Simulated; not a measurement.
# Er2Cs2Ir6Zn2, PBE: a self-consistent calculation at fixed positions

Program: an electronic-structure code (development build), plane waves with its own PAW datasets. The cell is a known structure type with other elements put in, at an estimated volume. It was generated, and needn't be a real material.

## Input

Lengths are in Å, energies in eV and positions fractional. Keys for the starting density, mixing and convergence are left out.

```yaml
crystal:
  lattice:
    - [3.761191, 0.0, 0.0]
    - [1.880596, -7.225259, 0.0]
    - [0.0, 0.0, -9.920021]
  atoms:
    - { symbol: Er, position: [0.0, 0.0, 0.0] }
    - { symbol: Er, position: [0.0, 0.0, 0.5] }
    - { symbol: Cs, position: [0.74114, 0.51772, 0.75] }
    - { symbol: Cs, position: [0.25886, 0.48228, 0.25] }
    - { symbol: Ir, position: [0.38191, 0.23618, 0.94343] }
    - { symbol: Ir, position: [0.61809, 0.76382, 0.44343] }
    - { symbol: Ir, position: [0.61809, 0.76382, 0.05657] }
    - { symbol: Ir, position: [0.38191, 0.23618, 0.55657] }
    - { symbol: Ir, position: [0.05438, 0.89124, 0.75] }
    - { symbol: Ir, position: [0.94562, 0.10876, 0.25] }
    - { symbol: Zn, position: [0.4595, 0.081, 0.75] }
    - { symbol: Zn, position: [0.5405, 0.919, 0.25] }
kpoints:
  mp_grid: { grid: [5, 3, 2], shift: [0.5, 0.0, 0.0] }
magnetization:
  spin_polarized: false
scf:
  occupations: { method: gaussian, width: 0.2144 }
  lower_state_search: "off"
hamiltonian:
  pseudopotentials: { kind: paw }
  xc: pbe
basis:
  ecutwfc: 420
```

## Result

- Free energy: -113749.5341 eV per cell, -9479.1278 eV per atom (its zero depends on the PAW datasets)
- Energy extrapolated to zero smearing: -113749.0854 eV per cell
- Valence electrons: 188
- k-points at the start of the run: 16
- Spin: not polarised

Electrons near each atom are the smooth valence density's integral over a sphere (radii in Å: Er 1.40, Cs 1.40, Ir 1.40, Zn 1.40). The spheres may overlap, only waves up to 11 Å⁻¹ are summed, and the values aren't ionic charges.

| Atom | Electrons |
|---|---|
| Er 1 | 20.67 |
| Er 2 | 20.67 |
| Cs 3 | 6.72 |
| Cs 4 | 6.72 |
| Ir 5 | 16.01 |
| Ir 6 | 16.01 |
| Ir 7 | 16.01 |
| Ir 8 | 16.01 |
| Ir 9 | 16.07 |
| Ir 10 | 16.07 |
| Zn 11 | 12.49 |
| Zn 12 | 12.49 |

Long-wave Fourier components of the smooth valence density, as its integral over the cell times exp(-iG·r), in electrons:

| h k l | d, Å | Re | Im |
|---|---|---|---|
| 0 1 0 | 7.225 | 74.8 | 0.00 |
| 0 1 1 | 5.840 | 10.9 | 0.00 |
| 0 1 -1 | 5.840 | -10.9 | 0.00 |
| 0 0 2 | 4.960 | 18.9 | 0.00 |
| 0 1 2 | 4.089 | 10.7 | 0.00 |
| 0 1 -2 | 4.089 | 10.7 | 0.00 |
| 1 0 0 | 3.640 | 1.62 | 0.00 |
| 1 1 0 | 3.640 | 1.62 | 0.00 |
| 0 2 0 | 3.613 | 8.85 | 0.00 |
| 1 0 1 | 3.417 | 15.1 | 0.00 |
| 1 0 -1 | 3.417 | -15.1 | 0.00 |
| 1 1 1 | 3.417 | -15.1 | 0.00 |
| 1 1 -1 | 3.417 | 15.1 | 0.00 |
| 0 2 1 | 3.394 | -2.05 | 0.00 |

This state isn't known to be the ground state.
